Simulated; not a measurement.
# Nb2La3N6, PBE: a self-consistent calculation at fixed positions

Program: an electronic-structure code (development build), plane waves with its own PAW datasets. The cell is strained, with displaced atoms. It was generated, and needn't be a real material.

## Input

Lengths are in Å, energies in eV and positions fractional. Keys for the starting density, mixing and convergence are left out.

```yaml
crystal:
  lattice:
    - [-0.030059, 4.0682, 0.00627]
    - [4.14729, -0.030059, 0.0063]
    - [2.043016, 2.003546, -10.319547]
  atoms:
    - { symbol: Nb, position: [0.431783, 0.426222, 0.19596] }
    - { symbol: Nb, position: [0.596641, 0.583843, 0.808326] }
    - { symbol: La, position: [0.993558, 0.991382, 0.012264] }
    - { symbol: La, position: [0.796263, 0.825534, 0.365812] }
    - { symbol: La, position: [0.176192, 0.162152, 0.650598] }
    - { symbol: "N", position: [0.359837, 0.305146, 0.398471] }
    - { symbol: "N", position: [0.732497, 0.688716, 0.602509] }
    - { symbol: "N", position: [0.905883, 0.384375, 0.17526] }
    - { symbol: "N", position: [0.433928, 0.953512, 0.164998] }
    - { symbol: "N", position: [0.11526, 0.593361, 0.826887] }
    - { symbol: "N", position: [0.586936, 0.093152, 0.824387] }
kpoints:
  mp_grid: { grid: [5, 5, 2], shift: [0.0, 0.0, 0.0] }
magnetization:
  spin_polarized: false
scf:
  occupations: { method: fermi_dirac }
  lower_state_search: "off"
hamiltonian:
  pseudopotentials: { kind: paw }
  xc: pbe
basis:
  ecutwfc: 420
```

## Result

- Free energy: -30172.2824 eV per cell, -2742.9348 eV per atom (its zero depends on the PAW datasets)
- Energy extrapolated to zero smearing: -30172.2474 eV per cell
- Valence electrons: 89
- k-points at the start of the run: 26
- Spin: not polarised

Electrons near each atom are the smooth valence density's integral over a sphere (radii in Å: Nb 1.40, La 1.40, N 1.02). The spheres may overlap, only waves up to 11 Å⁻¹ are summed, and the values aren't ionic charges.

| Atom | Electrons |
|---|---|
| Nb 1 | 11.88 |
| Nb 2 | 11.88 |
| La 3 | 8.25 |
| La 4 | 8.20 |
| La 5 | 8.18 |
| N 6 | 4.72 |
| N 7 | 4.71 |
| N 8 | 4.97 |
| N 9 | 4.91 |
| N 10 | 4.95 |
| N 11 | 4.91 |

Long-wave Fourier components of the smooth valence density, as its integral over the cell times exp(-iG·r), in electrons:

| h k l | d, Å | Re | Im |
|---|---|---|---|
| 0 0 1 | 10.326 | 7.23 | -0.07 |
| 0 0 2 | 5.163 | -18.6 | -0.68 |
| 0 1 0 | 4.068 | -5.50 | -0.59 |
| 0 1 1 | 4.063 | -5.63 | -0.88 |
| 1 0 0 | 3.994 | -8.57 | 2.97 |
| 1 0 1 | 3.989 | -2.57 | 1.60 |
| 0 1 -1 | 3.557 | 5.77 | -0.10 |
| 0 1 2 | 3.547 | 5.93 | -0.06 |
| 1 0 -1 | 3.507 | 2.86 | -2.78 |
| 1 0 2 | 3.497 | 7.09 | -2.83 |
| 0 0 3 | 3.442 | -12.4 | -2.64 |
| 0 1 -2 | 2.931 | 16.3 | 3.18 |
| 1 -1 0 | 2.925 | 17.5 | -2.17 |
| 0 1 3 | 2.922 | 15.9 | -1.84 |

This state isn't known to be the ground state.
